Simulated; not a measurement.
# Sm2Au2, PBE: a self-consistent calculation at fixed positions

Program: an electronic-structure code (development build), plane waves with its own PAW datasets. The cell is a known structure type with other elements put in, at an estimated volume. It was generated, and needn't be a real material.

## Input

Lengths are in Å, energies in eV and positions fractional. Keys for the starting density, mixing and convergence are left out.

```yaml
crystal:
  lattice:
    - [3.64673515, 3.64673515, 0.0]
    - [0.0, 3.64673515, 3.64673515]
    - [3.64673515, 0.0, 3.64673515]
  atoms:
    - { symbol: Sm, position: [0.25, 0.25, 0.25] }
    - { symbol: Sm, position: [0.75, 0.75, 0.75] }
    - { symbol: Au, position: [0.0, 0.0, 0.0] }
    - { symbol: Au, position: [0.5, 0.5, 0.5] }
kpoints:
  mp_grid: { grid: [4, 4, 4], shift: [0.0, 0.0, 0.0] }
magnetization:
  spin_polarized: true
scf:
  occupations: { method: fermi_dirac }
hamiltonian:
  pseudopotentials: { kind: paw }
  xc: pbe
basis:
  ecutwfc: 420
```

## Result

- Free energy: -42791.0514 eV per cell, -10697.7628 eV per atom (its zero depends on the PAW datasets)
- Energy extrapolated to zero smearing: -42790.8122 eV per cell
- Valence electrons: 70
- k-points at the start of the run: 8
- Spin: collinear
- Total spin moment of the cell: about 11.7 μB

Electrons near each atom are the smooth valence density's integral over a sphere (radii in Å: Sm 1.40, Au 1.40). The spheres may overlap, only waves up to 11 Å⁻¹ are summed, and the values aren't ionic charges. The spin moments are the program's own, from other spheres that don't overlap.

| Atom | Electrons | Spin moment, μB |
|---|---|---|
| Sm 1 | 13.78 | 5.62 |
| Sm 2 | 13.78 | 5.62 |
| Au 3 | 17.88 | 0.01 |
| Au 4 | 17.88 | 0.01 |

Long-wave Fourier components of the smooth valence density, as its integral over the cell times exp(-iG·r), in electrons:

| h k l | d, Å | Re | Im |
|---|---|---|---|
| 0 1 1 | 3.647 | 6.67 | 0.00 |
| 1 0 1 | 3.647 | 6.67 | 0.00 |
| 1 1 0 | 3.647 | 6.67 | 0.00 |
| 0 1 -1 | 2.579 | 35.0 | 0.00 |
| 1 0 -1 | 2.579 | 35.0 | 0.00 |
| 1 1 2 | 2.579 | 35.0 | 0.00 |
| 1 2 1 | 2.579 | 35.0 | 0.00 |
| 1 -1 0 | 2.579 | 35.0 | 0.00 |
| 2 1 1 | 2.579 | 35.0 | 0.00 |
| 0 0 2 | 2.105 | 3.73 | 0.00 |
| 0 2 0 | 2.105 | 3.73 | 0.00 |
| 2 0 0 | 2.105 | 3.73 | 0.00 |
| 2 2 2 | 2.105 | 3.73 | 0.00 |
| 0 2 2 | 1.823 | 20.5 | 0.00 |

This state isn't known to be the ground state. An open f shell has many self-consistent states, and a run often ends in a higher one.
